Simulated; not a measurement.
# Cu2As2O7, r2SCAN: a self-consistent calculation at fixed positions

Program: an electronic-structure code (development build), plane waves with its own PAW datasets. The cell matches entry 4505378 of the Crystallography Open Database, at 1.022 times its volume per atom.

## Input

Lengths are in Å, energies in eV and positions fractional. Keys for the starting density, mixing and convergence are left out.

```yaml
crystal:
  lattice:
    - [3.575482, 4.169322, 0.0]
    - [3.575482, -4.169322, 0.0]
    - [1.693286, 0.0, -4.600715]
  atoms:
    - { symbol: Cu, position: [0.314, 0.686, 0.5] }
    - { symbol: Cu, position: [0.686, 0.314, 0.5] }
    - { symbol: As, position: [0.204, 0.204, 0.095] }
    - { symbol: As, position: [0.796, 0.796, 0.905] }
    - { symbol: O, position: [0.0, 0.0, 0.0] }
    - { symbol: O, position: [0.397, 0.397, 0.762] }
    - { symbol: O, position: [0.603, 0.603, 0.238] }
    - { symbol: O, position: [0.39, 0.06, 0.303] }
    - { symbol: O, position: [0.94, 0.61, 0.697] }
    - { symbol: O, position: [0.61, 0.94, 0.697] }
    - { symbol: O, position: [0.06, 0.39, 0.303] }
kpoints:
  mp_grid: { grid: [4, 4, 4], shift: [0.0, 0.0, 0.0] }
magnetization:
  spin_polarized: false
scf:
  occupations: { method: tetrahedron }
  lower_state_search: "off"
hamiltonian:
  pseudopotentials: { kind: paw }
  xc: r2scan
basis:
  ecutwfc: 500
```

## Result

- Free energy: -26963.9963 eV per cell, -2451.2724 eV per atom (its zero depends on the PAW datasets)
- Valence electrons: 110
- k-points at the start of the run: 24
- Spin: not polarised

Electrons near each atom are the smooth valence density's integral over a sphere (radii in Å: Cu 1.40, As 1.40, O 0.95). The spheres may overlap, only waves up to 11 Å⁻¹ are summed, and the values aren't ionic charges.

| Atom | Electrons |
|---|---|
| Cu 1 | 18.72 |
| Cu 2 | 18.72 |
| As 3 | 16.19 |
| As 4 | 16.19 |
| O 5 | 6.00 |
| O 6 | 5.78 |
| O 7 | 5.78 |
| O 8 | 5.70 |
| O 9 | 5.70 |
| O 10 | 5.70 |
| O 11 | 5.70 |

Long-wave Fourier components of the smooth valence density, as its integral over the cell times exp(-iG·r), in electrons:

| h k l | d, Å | Re | Im |
|---|---|---|---|
| 0 1 0 | 5.228 | -7.79 | 0.00 |
| 1 0 0 | 5.228 | -7.79 | 0.00 |
| 0 0 1 | 4.601 | -14.3 | 0.00 |
| 1 -1 0 | 4.169 | 6.11 | 0.00 |
| 0 1 1 | 4.034 | 5.95 | 0.00 |
| 1 0 1 | 4.034 | 5.95 | 0.00 |
| 1 1 0 | 3.355 | 1.89 | 0.00 |
| 1 1 1 | 3.309 | -54.4 | 0.00 |
| 1 -1 1 | 3.089 | 44.7 | 0.00 |
| 1 -1 -1 | 3.089 | 44.7 | 0.00 |
| 0 1 -1 | 3.068 | 33.3 | 0.00 |
| 1 0 -1 | 3.068 | 33.3 | 0.00 |
| 0 2 0 | 2.614 | -20.2 | 0.00 |
| 2 0 0 | 2.614 | -20.2 | 0.00 |

This state isn't known to be the ground state.
